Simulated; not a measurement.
# Te2Au2Na, a composed functional: a self-consistent calculation at fixed positions

Program: an electronic-structure code (development build), plane waves with its own PAW datasets. The cell is a crystal's, with a point defect. It was generated, and needn't be a real material.

## Input

Lengths are in Å, energies in eV and positions fractional. Keys for the starting density, mixing and convergence are left out.

```yaml
crystal:
  lattice:
    - [4.589001, -0.050594, 0.032932]
    - [-2.338316, 3.934115, 0.015807]
    - [0.06117, 0.06922, 8.587391]
  atoms:
    - { symbol: Te, position: [0.321865, 0.632467, 0.764462] }
    - { symbol: Te, position: [0.66588, 0.280437, 0.28499] }
    - { symbol: Au, position: [0.27022, 0.617043, 0.270319] }
    - { symbol: Au, position: [0.719035, 0.396307, 0.774205] }
    - { symbol: Na, position: [0.9715, 0.042195, 0.992685] }
kpoints:
  mp_grid: { grid: [5, 5, 2], shift: [0.5, 0.5, 0.0] }
magnetization:
  spin_polarized: false
scf:
  occupations: { method: fermi_dirac }
  lower_state_search: "off"
hamiltonian:
  pseudopotentials: { kind: paw }
  xc: { exchange: r2scan, correlation: pbe }
basis:
  ecutwfc: 500
```

## Result

- Free energy: -41801.0729 eV per cell, -8360.2146 eV per atom (its zero depends on the PAW datasets)
- Energy extrapolated to zero smearing: -41801.0251 eV per cell
- Valence electrons: 79
- k-points at the start of the run: 26
- Spin: not polarised

Electrons near each atom are the smooth valence density's integral over a sphere (radii in Å: Te 1.40, Au 1.40, Na 1.40). The spheres may overlap, only waves up to 11 Å⁻¹ are summed, and the values aren't ionic charges.

| Atom | Electrons |
|---|---|
| Te 1 | 14.31 |
| Te 2 | 14.27 |
| Au 3 | 17.98 |
| Au 4 | 18.01 |
| Na 5 | 8.22 |

Long-wave Fourier components of the smooth valence density, as its integral over the cell times exp(-iG·r), in electrons:

| h k l | d, Å | Re | Im |
|---|---|---|---|
| 0 0 1 | 8.586 | 6.98 | 0.65 |
| 0 0 2 | 4.293 | -43.5 | 16.1 |
| 1 -1 0 | 3.996 | -20.9 | 5.18 |
| 1 0 0 | 3.918 | -8.08 | 0.73 |
| 0 1 0 | 3.908 | -24.6 | -3.77 |
| 1 -1 1 | 3.628 | 13.6 | 8.33 |
| 1 -1 -1 | 3.617 | 2.04 | -3.71 |
| 1 0 1 | 3.593 | -0.07 | 2.11 |
| 0 1 1 | 3.579 | 4.94 | -6.80 |
| 1 0 -1 | 3.537 | 15.0 | 1.98 |
| 0 1 -1 | 3.535 | 7.36 | 4.31 |
| 1 -1 2 | 2.931 | 28.2 | -5.50 |
| 1 0 2 | 2.924 | 15.4 | -0.70 |
| 1 -1 -2 | 2.919 | 25.1 | 6.77 |

This state isn't known to be the ground state.
